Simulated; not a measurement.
# Ag2Er2, a composed functional: a self-consistent calculation at fixed positions

Program: an electronic-structure code (development build), plane waves with its own PAW datasets. The cell is strained, with displaced atoms. It was generated, and needn't be a real material.

## Input

Lengths are in Å, energies in eV and positions fractional. Keys for the starting density, mixing and convergence are left out.

```yaml
crystal:
  lattice:
    - [7.100301, 0.072723, -0.041687]
    - [0.036361, 3.553811, 0.011958]
    - [-0.020843, 0.011958, 3.678002]
  atoms:
    - { symbol: Ag, position: [0.995591, 0.014204, 0.997811] }
    - { symbol: Ag, position: [0.49552, 0.983455, 0.010942] }
    - { symbol: Er, position: [0.244352, 0.492277, 0.504845] }
    - { symbol: Er, position: [0.754322, 0.500991, 0.501709] }
kpoints:
  mp_grid: { grid: [3, 5, 5], shift: [0.5, 0.0, 0.0] }
magnetization:
  spin_polarized: false
scf:
  occupations: { method: fermi_dirac }
  lower_state_search: "off"
hamiltonian:
  pseudopotentials: { kind: paw }
  xc: { exchange: { slater: 0.48, rpw86: 0.52 }, correlation: pbe }
basis:
  ecutwfc: 420
```

## Result

- Free energy: -39003.2444 eV per cell, -9750.8111 eV per atom (its zero depends on the PAW datasets)
- Energy extrapolated to zero smearing: -39002.6752 eV per cell
- Valence electrons: 82
- k-points at the start of the run: 38
- Spin: not polarised

Electrons near each atom are the smooth valence density's integral over a sphere (radii in Å: Ag 1.40, Er 1.40). The spheres may overlap, only waves up to 11 Å⁻¹ are summed, and the values aren't ionic charges.

| Atom | Electrons |
|---|---|
| Ag 1 | 18.14 |
| Ag 2 | 18.11 |
| Er 3 | 19.99 |
| Er 4 | 20.00 |

Long-wave Fourier components of the smooth valence density, as its integral over the cell times exp(-iG·r), in electrons:

| h k l | d, Å | Re | Im |
|---|---|---|---|
| 1 0 0 | 7.099 | 1.26 | 0.00 |
| 0 0 1 | 3.678 | -3.94 | -0.12 |
| 0 1 0 | 3.553 | -3.99 | -0.47 |
| 2 0 0 | 3.549 | -3.85 | 1.31 |
| 1 0 -1 | 3.281 | -1.21 | -1.15 |
| 1 0 1 | 3.250 | -0.66 | 1.11 |
| 1 1 0 | 3.204 | -1.69 | -2.61 |
| 1 -1 0 | 3.152 | -0.18 | 2.52 |
| 2 0 -1 | 2.569 | 48.0 | 2.59 |
| 0 1 1 | 2.564 | 48.0 | -0.43 |
| 0 1 -1 | 2.547 | 47.5 | 1.83 |
| 2 0 1 | 2.539 | 47.6 | 0.30 |
| 2 1 0 | 2.537 | 47.4 | 2.13 |
| 2 -1 0 | 2.486 | 46.6 | 0.71 |

This state isn't known to be the ground state.
